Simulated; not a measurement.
# BaP2O8Ti, r2SCAN: a self-consistent calculation at fixed positions

Program: an electronic-structure code (development build), plane waves with its own PAW datasets. The cell is a known structure type with other elements put in, at an estimated volume. It was generated, and needn't be a real material.

## Input

Lengths are in Å, energies in eV and positions fractional. Keys for the starting density, mixing and convergence are left out.

```yaml
crystal:
  lattice:
    - [5.21577616, 0.0, 0.0]
    - [-2.60788758, 4.51699461, 0.0]
    - [0.0, 0.0, 7.81841261]
  atoms:
    - { symbol: Ba, position: [0.0, 0.0, 0.0] }
    - { symbol: P, position: [0.3333, 0.6667, 0.732] }
    - { symbol: P, position: [0.6667, 0.3333, 0.268] }
    - { symbol: O, position: [0.3333, 0.6667, 0.9298] }
    - { symbol: O, position: [0.6667, 0.3333, 0.0702] }
    - { symbol: Ti, position: [0.0, 0.0, 0.5] }
    - { symbol: O, position: [0.1745, 0.349, 0.6655] }
    - { symbol: O, position: [0.651, 0.8255, 0.6655] }
    - { symbol: O, position: [0.1745, 0.8255, 0.6655] }
    - { symbol: O, position: [0.349, 0.1745, 0.3345] }
    - { symbol: O, position: [0.8255, 0.651, 0.3345] }
    - { symbol: O, position: [0.8255, 0.1745, 0.3345] }
kpoints:
  mp_grid: { grid: [4, 4, 3], shift: [0.0, 0.0, 0.5] }
magnetization:
  spin_polarized: false
scf:
  occupations: { method: fermi_dirac }
  lower_state_search: "off"
hamiltonian:
  pseudopotentials: { kind: paw }
  xc: r2scan
basis:
  ecutwfc: 500
```

## Result

- Free energy: -14549.6521 eV per cell, -1212.4710 eV per atom (its zero depends on the PAW datasets)
- Energy extrapolated to zero smearing: -14549.6521 eV per cell
- Valence electrons: 80
- k-points at the start of the run: 17
- Spin: not polarised

Electrons near each atom are the smooth valence density's integral over a sphere (radii in Å: Ba 1.40, P 1.39, O 0.95, Ti 1.40). The spheres may overlap, only waves up to 11 Å⁻¹ are summed, and the values aren't ionic charges.

| Atom | Electrons |
|---|---|
| Ba 1 | 7.25 |
| P 2 | 9.89 |
| P 3 | 9.89 |
| O 4 | 5.86 |
| O 5 | 5.86 |
| Ti 6 | 11.05 |
| O 7 | 5.94 |
| O 8 | 5.94 |
| O 9 | 5.94 |
| O 10 | 5.94 |
| O 11 | 5.94 |
| O 12 | 5.94 |

Long-wave Fourier components of the smooth valence density, as the integral over the cell of the density times exp(-iG·r), in electrons:

| h k l | d, Å | Re | Im |
|---|---|---|---|
| 0 0 1 | 7.818 | -10.5 | 0.00 |
| 1 0 0 | 4.517 | 10.1 | 0.00 |
| 0 1 0 | 4.517 | 10.1 | 0.00 |
| 1 -1 0 | 4.517 | 10.1 | 0.00 |
| 1 0 1 | 3.911 | 6.97 | 0.00 |
| 1 0 -1 | 3.911 | -25.9 | 0.00 |
| 0 1 1 | 3.911 | -25.9 | 0.00 |
| 0 1 -1 | 3.911 | 6.97 | 0.00 |
| 1 -1 1 | 3.911 | -25.9 | 0.00 |
| 1 -1 -1 | 3.911 | 6.96 | 0.00 |
| 0 0 2 | 3.909 | 0.37 | 0.00 |
| 0 1 2 | 2.956 | 9.27 | 0.00 |
| 0 1 -2 | 2.956 | 5.27 | 0.00 |
| 1 0 2 | 2.956 | 5.27 | 0.00 |

This state isn't known to be the ground state.
